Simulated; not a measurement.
# Hf4Si4Se4, r2SCAN: a self-consistent calculation at fixed positions

Program: an electronic-structure code (development build), plane waves with its own PAW datasets. The cell is a slab in vacuum. It was generated, and needn't be a real material.

## Input

Lengths are in Å, energies in eV and positions fractional. Keys for the starting density, mixing and convergence are left out.

```yaml
crystal:
  lattice:
    - [5.319861, 0.0, 0.0]
    - [-2.540789, 9.052552, 0.0]
    - [0.0, 0.0, 20.67052399]
  atoms:
    - { symbol: Hf, position: [0.124659, 0.225681, 0.41121357] }
    - { symbol: Hf, position: [0.564329, 0.148738, 0.53352645] }
    - { symbol: Hf, position: [0.82491, 0.680538, 0.46659665] }
    - { symbol: Hf, position: [0.339284, 0.609126, 0.58803928] }
    - { symbol: Si, position: [0.212853, 0.937941, 0.43657529] }
    - { symbol: Si, position: [0.749678, 0.878407, 0.56829582] }
    - { symbol: Si, position: [0.746484, 0.97305, 0.44436797] }
    - { symbol: Si, position: [0.262669, 0.877055, 0.56571492] }
    - { symbol: Se, position: [0.285164, 0.583803, 0.45916657] }
    - { symbol: Se, position: [0.790997, 0.481278, 0.58878643] }
    - { symbol: Se, position: [0.670917, 0.336979, 0.42316678] }
    - { symbol: Se, position: [0.175426, 0.271945, 0.55338448] }
kpoints:
  mp_grid: { grid: [4, 2, 1], shift: [0.5, 0.0, 0.0] }
magnetization:
  spin_polarized: false
scf:
  occupations: { method: fermi_dirac }
  lower_state_search: "off"
hamiltonian:
  pseudopotentials: { kind: paw }
  xc: r2scan
efield:
  axis: 3
  dipole_correction: true
basis:
  ecutwfc: 500
```

## Result

- Free energy: -87402.9904 eV per cell, -7283.5825 eV per atom (its zero depends on the PAW datasets)
- Energy extrapolated to zero smearing: -87402.8917 eV per cell
- Valence electrons: 184
- k-points at the start of the run: 4
- Spin: not polarised

Electrons near each atom are the smooth valence density's integral over a sphere (radii in Å: Hf 1.40, Si 1.40, Se 1.40). The spheres may overlap, only waves up to 11 Å⁻¹ are summed, and the values aren't ionic charges.

| Atom | Electrons |
|---|---|
| Hf 1 | 23.64 |
| Hf 2 | 23.74 |
| Hf 3 | 23.68 |
| Hf 4 | 23.72 |
| Si 5 | 3.11 |
| Si 6 | 3.11 |
| Si 7 | 3.21 |
| Si 8 | 3.22 |
| Se 9 | 15.09 |
| Se 10 | 14.98 |
| Se 11 | 15.04 |
| Se 12 | 15.03 |

Long-wave Fourier components of the smooth valence density, as the integral over the cell of the density times exp(-iG·r), in electrons:

| h k l | d, Å | Re | Im |
|---|---|---|---|
| 0 0 1 | 20.671 | -166 | 2.51 |
| 0 0 2 | 10.335 | 119 | -3.62 |
| 0 1 0 | 9.053 | -37.5 | -21.6 |
| 0 1 1 | 8.292 | 21.0 | 9.77 |
| 0 1 -1 | 8.292 | 43.8 | 27.2 |
| 0 0 3 | 6.890 | -57.4 | 2.65 |
| 0 1 2 | 6.810 | -3.10 | 2.21 |
| 0 1 -2 | 6.810 | -34.9 | -22.4 |
| 0 1 3 | 5.483 | -8.00 | -9.03 |
| 0 1 -3 | 5.483 | 11.2 | 7.22 |
| 0 0 4 | 5.168 | -0.33 | 0.09 |
| 1 0 0 | 5.122 | -5.93 | -5.94 |
| 1 -1 0 | 5.086 | 4.45 | 2.60 |
| 1 0 1 | 4.972 | 9.17 | -9.06 |

This state isn't known to be the ground state.
